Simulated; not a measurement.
# Bi2Cm2, a composed functional: a self-consistent calculation at fixed positions

Program: an electronic-structure code (development build), plane waves with its own PAW datasets. The cell is strained, with displaced atoms. It was generated, and needn't be a real material.

## Input

Lengths are in Å, energies in eV and positions fractional. Keys for the starting density, mixing and convergence are left out.

```yaml
crystal:
  lattice:
    - [-3.280225, 6.285726, 3.150272]
    - [3.327932, -0.038321, 3.274621]
    - [3.35121, 3.209155, -0.061598]
  atoms:
    - { symbol: Bi, position: [0.994494, 0.973858, 0.965883], spin: 0.0 }
    - { symbol: Bi, position: [0.483293, 0.470776, 0.062141], spin: 0.0 }
    - { symbol: Cm, position: [0.249172, 0.74001, 0.48256], spin: 7.0 }
    - { symbol: Cm, position: [0.769332, 0.238178, 0.491842], spin: 7.0 }
kpoints:
  mp_grid: { grid: [1, 3, 3], shift: [0, 0, 0] }
magnetization:
  spin_polarized: true
scf:
  occupations: { method: fermi_dirac }
hamiltonian:
  pseudopotentials: { kind: paw }
  xc:
    exchange: pbe
    correlation: pbe
    exx: { coeff: 0.406, omega: 0.25 }
basis:
  ecutwfc: 420
```

## Result

The hybrid ran on the mesh above. Its free energy and density were then corrected to a 3×5×5 mesh, by adding the change that a PBE run showed between the two meshes.

- Free energy: -57190.8377 eV per cell, -14297.7094 eV per atom (its zero depends on the PAW datasets)
- Valence electrons: 66
- k-points at the start of the run: 5
- Spin: collinear
- Total spin moment of the cell: about 14.4 μB

Electrons near each atom are the smooth valence density's integral over a sphere (radii in Å: Bi 1.40, Cm 1.40). The spheres may overlap, only waves up to 11 Å⁻¹ are summed, and the values aren't ionic charges. The spin moments are the program's own, from other spheres that don't overlap.

| Atom | Electrons | Spin moment, μB |
|---|---|---|
| Bi 1 | 13.12 | -0.13 |
| Bi 2 | 13.06 | -0.16 |
| Cm 3 | 15.18 | 6.95 |
| Cm 4 | 15.17 | 6.91 |

Long-wave Fourier components of the smooth valence density, as its integral over the cell times exp(-iG·r), in electrons:

| h k l | d, Å | Re | Im |
|---|---|---|---|
| 1 0 0 | 7.395 | 2.02 | -1.07 |
| 0 1 1 | 3.993 | 0.06 | 6.03 |
| 0 1 0 | 3.981 | 0.18 | -0.18 |
| 1 0 1 | 3.920 | -2.10 | 5.37 |
| 0 0 1 | 3.832 | -4.22 | -3.57 |
| 1 -1 0 | 3.796 | -3.22 | 0.86 |
| 1 1 1 | 3.734 | -4.03 | 0.87 |
| 2 0 0 | 3.698 | -3.20 | 5.36 |
| 1 -1 -1 | 3.327 | 37.2 | -4.55 |
| 1 1 0 | 3.272 | 37.4 | 4.42 |
| 2 0 1 | 3.184 | 36.1 | 0.16 |
| 1 0 -1 | 3.048 | 0.21 | -5.20 |
| 2 -1 0 | 2.984 | -2.49 | -0.49 |
| 2 1 1 | 2.920 | -3.53 | 3.24 |

This state isn't known to be the ground state. An open f shell has many self-consistent states, and a run often ends in a higher one.
